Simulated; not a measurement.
# S4Mn2, r2SCAN: a self-consistent calculation at fixed positions

Program: an electronic-structure code (development build), plane waves with its own PAW datasets. The cell is a known structure type with other elements put in, at an estimated volume. It was generated, and needn't be a real material.

## Input

Lengths are in Å, energies in eV and positions fractional. Keys for the starting density, mixing and convergence are left out.

```yaml
crystal:
  lattice:
    - [3.613905, 0.0, 0.0]
    - [0.0, 3.613905, 0.0]
    - [0.0, 0.0, 7.383977]
  atoms:
    - { symbol: S, position: [0.0, 0.0, 0.0] }
    - { symbol: S, position: [0.5, 0.5, 0.0] }
    - { symbol: S, position: [0.5, 0.0, 0.63] }
    - { symbol: S, position: [0.0, 0.5, 0.37] }
    - { symbol: Mn, position: [0.5, 0.0, 0.27] }
    - { symbol: Mn, position: [0.0, 0.5, 0.73] }
kpoints:
  mp_grid: { grid: [5, 5, 3], shift: [0.0, 0.0, 0.0] }
magnetization:
  spin_polarized: false
scf:
  occupations: { method: fermi_dirac }
  lower_state_search: "off"
hamiltonian:
  pseudopotentials: { kind: paw }
  xc: r2scan
basis:
  ecutwfc: 500
```

## Result

- Free energy: -11427.2704 eV per cell, -1904.5451 eV per atom (its zero depends on the PAW datasets)
- Energy extrapolated to zero smearing: -11427.0895 eV per cell
- Valence electrons: 54
- k-points at the start of the run: 12
- Spin: not polarised

Electrons near each atom are the smooth valence density's integral over a sphere (radii in Å: S 1.32, Mn 1.40). The spheres may overlap, only waves up to 11 Å⁻¹ are summed, and the values aren't ionic charges.

| Atom | Electrons |
|---|---|
| S 1 | 5.25 |
| S 2 | 5.25 |
| S 3 | 5.20 |
| S 4 | 5.20 |
| Mn 5 | 14.10 |
| Mn 6 | 14.10 |

Long-wave Fourier components of the smooth valence density, as the integral over the cell of the density times exp(-iG·r), in electrons:

| h k l | d, Å | Re | Im |
|---|---|---|---|
| 0 0 1 | 7.384 | -0.33 | 0.00 |
| 0 0 2 | 3.692 | -16.0 | 0.00 |
| 0 1 1 | 3.246 | 0.00 | -17.2 |
| 0 1 -1 | 3.246 | 0.00 | 17.2 |
| 1 0 1 | 3.246 | 0.00 | 17.2 |
| 1 0 -1 | 3.246 | 0.00 | -17.2 |
| 0 1 2 | 2.583 | 0.00 | 0.85 |
| 0 1 -2 | 2.583 | 0.00 | -0.85 |
| 1 0 2 | 2.583 | 0.00 | -0.85 |
| 1 0 -2 | 2.583 | 0.00 | 0.85 |
| 1 1 0 | 2.555 | -18.5 | 0.00 |
| 1 -1 0 | 2.555 | -18.5 | 0.00 |
| 0 0 3 | 2.461 | 12.5 | 0.00 |
| 1 1 1 | 2.415 | 7.61 | 0.00 |

This state isn't known to be the ground state. Spin polarisation was switched off, and a magnetic state may lie much lower.
